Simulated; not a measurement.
# Li2N2O6, PBE: a self-consistent calculation at fixed positions

Program: an electronic-structure code (development build), plane waves with its own PAW datasets. The cell is strained, with displaced atoms. It was generated, and needn't be a real material.

## Input

Lengths are in Å, energies in eV and positions fractional. Keys for the starting density, mixing and convergence are left out.

```yaml
crystal:
  lattice:
    - [2.001175, -4.232813, 0.027614]
    - [0.019074, 2.570724, -3.937353]
    - [6.091806, 0.024693, -0.011838]
  atoms:
    - { symbol: Li, position: [0.995354, 0.994948, 0.002247] }
    - { symbol: Li, position: [0.992544, 0.494772, 0.49939] }
    - { symbol: "N", position: [0.514671, 0.756567, 0.74431] }
    - { symbol: "N", position: [0.499386, 0.249484, 0.247971] }
    - { symbol: O, position: [0.991162, 0.74738, 0.748772] }
    - { symbol: O, position: [0.501662, 0.24199, 0.750934] }
    - { symbol: O, position: [0.021233, 0.265716, 0.743504] }
    - { symbol: O, position: [0.017804, 0.255621, 0.248887] }
    - { symbol: O, position: [0.489238, 0.764358, 0.251933] }
    - { symbol: O, position: [0.993462, 0.729391, 0.244466] }
kpoints:
  mp_grid: { grid: [5, 5, 4], shift: [0.0, 0.5, 0.0] }
magnetization:
  spin_polarized: false
scf:
  occupations: { method: cold, width: 0.1659 }
  lower_state_search: "off"
hamiltonian:
  pseudopotentials: { kind: paw }
  xc: pbe
basis:
  ecutwfc: 420
```

## Result

- Free energy: -4550.5042 eV per cell, -455.0504 eV per atom (its zero depends on the PAW datasets)
- Energy extrapolated to zero smearing: -4550.5069 eV per cell
- Valence electrons: 52
- k-points at the start of the run: 51
- Spin: not polarised

Electrons near each atom are the smooth valence density's integral over a sphere (radii in Å: Li 1.40, N 1.02, O 0.95). The spheres may overlap, only waves up to 11 Å⁻¹ are summed, and the values aren't ionic charges.

| Atom | Electrons |
|---|---|
| Li 1 | 4.65 |
| Li 2 | 5.00 |
| N 3 | 3.92 |
| N 4 | 3.93 |
| O 5 | 5.20 |
| O 6 | 5.23 |
| O 7 | 5.20 |
| O 8 | 5.21 |
| O 9 | 5.23 |
| O 10 | 5.21 |

Long-wave Fourier components of the smooth valence density, as its integral over the cell times exp(-iG·r), in electrons:

| h k l | d, Å | Re | Im |
|---|---|---|---|
| 0 0 1 | 5.300 | -0.17 | -0.05 |
| 1 0 1 | 3.983 | -0.63 | -0.07 |
| 0 1 0 | 3.918 | -0.52 | -0.04 |
| 1 -1 0 | 3.912 | -0.58 | -0.09 |
| 0 1 1 | 3.678 | 6.65 | 0.32 |
| 1 -1 1 | 3.649 | 6.68 | 0.50 |
| 1 0 0 | 3.534 | 6.58 | -0.50 |
| 1 0 2 | 2.921 | 1.46 | 0.08 |
| 1 -1 -1 | 2.808 | 1.34 | -1.30 |
| 0 1 -1 | 2.800 | 1.38 | 0.02 |
| 0 0 2 | 2.650 | -24.5 | -0.83 |
| 0 1 2 | 2.549 | 0.42 | 0.03 |
| 1 -1 2 | 2.531 | 0.55 | -0.06 |
| 1 0 -1 | 2.437 | 0.53 | 0.03 |

This state isn't known to be the ground state.
